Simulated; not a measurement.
# Sn2Y2Au2, a composed functional: a self-consistent calculation at fixed positions

Program: an electronic-structure code (development build), plane waves with its own PAW datasets. The cell is strained, with displaced atoms. It was generated, and needn't be a real material.

## Input

Lengths are in Å, energies in eV and positions fractional. Keys for the starting density, mixing and convergence are left out.

```yaml
crystal:
  lattice:
    - [2.33733, 4.100802, 0.006725]
    - [-2.362456, 4.115309, -0.026348]
    - [0.052602, -0.018019, 7.400774]
  atoms:
    - { symbol: Sn, position: [0.669795, 0.604718, 0.436541] }
    - { symbol: Sn, position: [0.338026, 0.300286, 0.994215] }
    - { symbol: "Y", position: [0.978101, 0.006378, 0.277836] }
    - { symbol: "Y", position: [0.030913, 0.977976, 0.755967] }
    - { symbol: Au, position: [0.589687, 0.771763, 0.074882] }
    - { symbol: Au, position: [0.394039, 0.277426, 0.52759] }
kpoints:
  mp_grid: { grid: [5, 5, 3], shift: [0.0, 0.5, 0.0] }
magnetization:
  spin_polarized: false
scf:
  occupations: { method: gaussian, width: 0.0144 }
  lower_state_search: "off"
hamiltonian:
  pseudopotentials: { kind: paw }
  xc: { exchange: { b88: 0.2, pbe: 0.8 }, correlation: pbe }
basis:
  ecutwfc: 420
```

## Result

- Free energy: -46076.7520 eV per cell, -7679.4587 eV per atom (its zero depends on the PAW datasets)
- Energy extrapolated to zero smearing: -46076.7519 eV per cell
- Valence electrons: 88
- k-points at the start of the run: 38
- Spin: not polarised

Electrons near each atom are the smooth valence density's integral over a sphere (radii in Å: Sn 1.40, Y 1.40, Au 1.40). The spheres may overlap, only waves up to 11 Å⁻¹ are summed, and the values aren't ionic charges.

| Atom | Electrons |
|---|---|
| Sn 1 | 12.53 |
| Sn 2 | 12.61 |
| Y 3 | 8.99 |
| Y 4 | 8.76 |
| Au 5 | 18.17 |
| Au 6 | 17.93 |

Long-wave Fourier components of the smooth valence density, as the integral over the cell of the density times exp(-iG·r), in electrons:

| h k l | d, Å | Re | Im |
|---|---|---|---|
| 0 0 1 | 7.400 | -1.94 | -9.21 |
| 1 1 0 | 4.108 | -10.4 | -0.28 |
| 0 1 0 | 4.090 | 2.20 | -2.75 |
| 1 0 0 | 4.069 | -20.1 | -1.37 |
| 0 0 2 | 3.700 | 24.7 | -5.42 |
| 0 1 -1 | 3.602 | -2.82 | 9.34 |
| 1 1 -1 | 3.599 | 2.59 | -8.41 |
| 1 1 1 | 3.584 | -16.7 | -2.02 |
| 1 0 1 | 3.580 | 8.92 | 3.63 |
| 0 1 1 | 3.558 | 16.6 | 12.3 |
| 1 0 -1 | 3.550 | -11.5 | -6.05 |
| 0 1 -2 | 2.764 | -18.8 | -4.94 |
| 1 1 -2 | 2.756 | -25.0 | -3.67 |
| 1 0 2 | 2.751 | -30.7 | 4.94 |

This state isn't known to be the ground state.
